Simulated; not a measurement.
# Mn2Sn2O6, a composed functional: a self-consistent calculation at fixed positions

Program: an electronic-structure code (development build), plane waves with its own PAW datasets. The cell is a slab in vacuum. It was generated, and needn't be a real material.

## Input

Lengths are in Å, energies in eV and positions fractional. Keys for the starting density, mixing and convergence are left out.

```yaml
crystal:
  lattice:
    - [5.215758, 0.0, 0.0]
    - [-2.5719, -4.480386, 0.0]
    - [0.0, 0.0, 13.439913]
  atoms:
    - { symbol: Mn, position: [0.094216, 0.871048, 0.258304] }
    - { symbol: Mn, position: [0.455011, 0.558005, 0.188727] }
    - { symbol: Sn, position: [0.113771, 0.896657, 0.027046] }
    - { symbol: Sn, position: [0.803165, 0.230465, 0.066799] }
    - { symbol: O, position: [0.428502, 0.146342, 0.137619] }
    - { symbol: O, position: [0.099927, 0.583953, 0.129475] }
    - { symbol: O, position: [0.820187, 0.912796, 0.138509] }
    - { symbol: O, position: [0.117791, 0.258639, 0.31261] }
    - { symbol: O, position: [0.483103, 0.852837, 0.318939] }
    - { symbol: O, position: [0.730392, 0.526989, 0.315327] }
kpoints:
  mp_grid: { grid: [4, 4, 1], shift: [0.5, 0.0, 0.0] }
magnetization:
  spin_polarized: false
scf:
  occupations: { method: fermi_dirac, width: 0.0112 }
  lower_state_search: "off"
hamiltonian:
  pseudopotentials: { kind: paw }
  xc: { exchange: slater, correlation: pbe }
basis:
  ecutwfc: 420
```

## Result

- Free energy: -22544.1608 eV per cell, -2254.4161 eV per atom (its zero depends on the PAW datasets)
- Energy extrapolated to zero smearing: -22544.1574 eV per cell
- Valence electrons: 94
- k-points at the start of the run: 8
- Spin: not polarised

Electrons near each atom are the smooth valence density's integral over a sphere (radii in Å: Mn 1.40, Sn 1.40, O 0.95). The spheres may overlap, only waves up to 11 Å⁻¹ are summed, and the values aren't ionic charges.

| Atom | Electrons |
|---|---|
| Mn 1 | 14.24 |
| Mn 2 | 14.33 |
| Sn 3 | 12.42 |
| Sn 4 | 12.91 |
| O 5 | 5.62 |
| O 6 | 5.70 |
| O 7 | 5.67 |
| O 8 | 5.23 |
| O 9 | 5.20 |
| O 10 | 5.25 |

Long-wave Fourier components of the smooth valence density, as its integral over the cell times exp(-iG·r), in electrons:

| h k l | d, Å | Re | Im |
|---|---|---|---|
| 0 0 1 | 13.440 | 34.7 | -65.6 |
| 0 0 2 | 6.720 | -17.3 | -25.4 |
| 1 0 0 | 4.524 | 9.57 | -6.70 |
| 1 -1 0 | 4.492 | 3.90 | -9.17 |
| 0 1 0 | 4.480 | 7.50 | 10.1 |
| 0 0 3 | 4.480 | 4.88 | -1.65 |
| 1 0 1 | 4.287 | 1.73 | -0.99 |
| 1 0 -1 | 4.287 | 14.5 | 1.63 |
| 1 -1 1 | 4.260 | -8.26 | -12.2 |
| 1 -1 -1 | 4.260 | -0.97 | 2.83 |
| 0 1 1 | 4.250 | 17.4 | -1.39 |
| 0 1 -1 | 4.250 | -2.98 | -1.16 |
| 1 0 2 | 3.752 | 10.1 | 8.65 |
| 1 0 -2 | 3.752 | 6.98 | 7.15 |

This state isn't known to be the ground state.
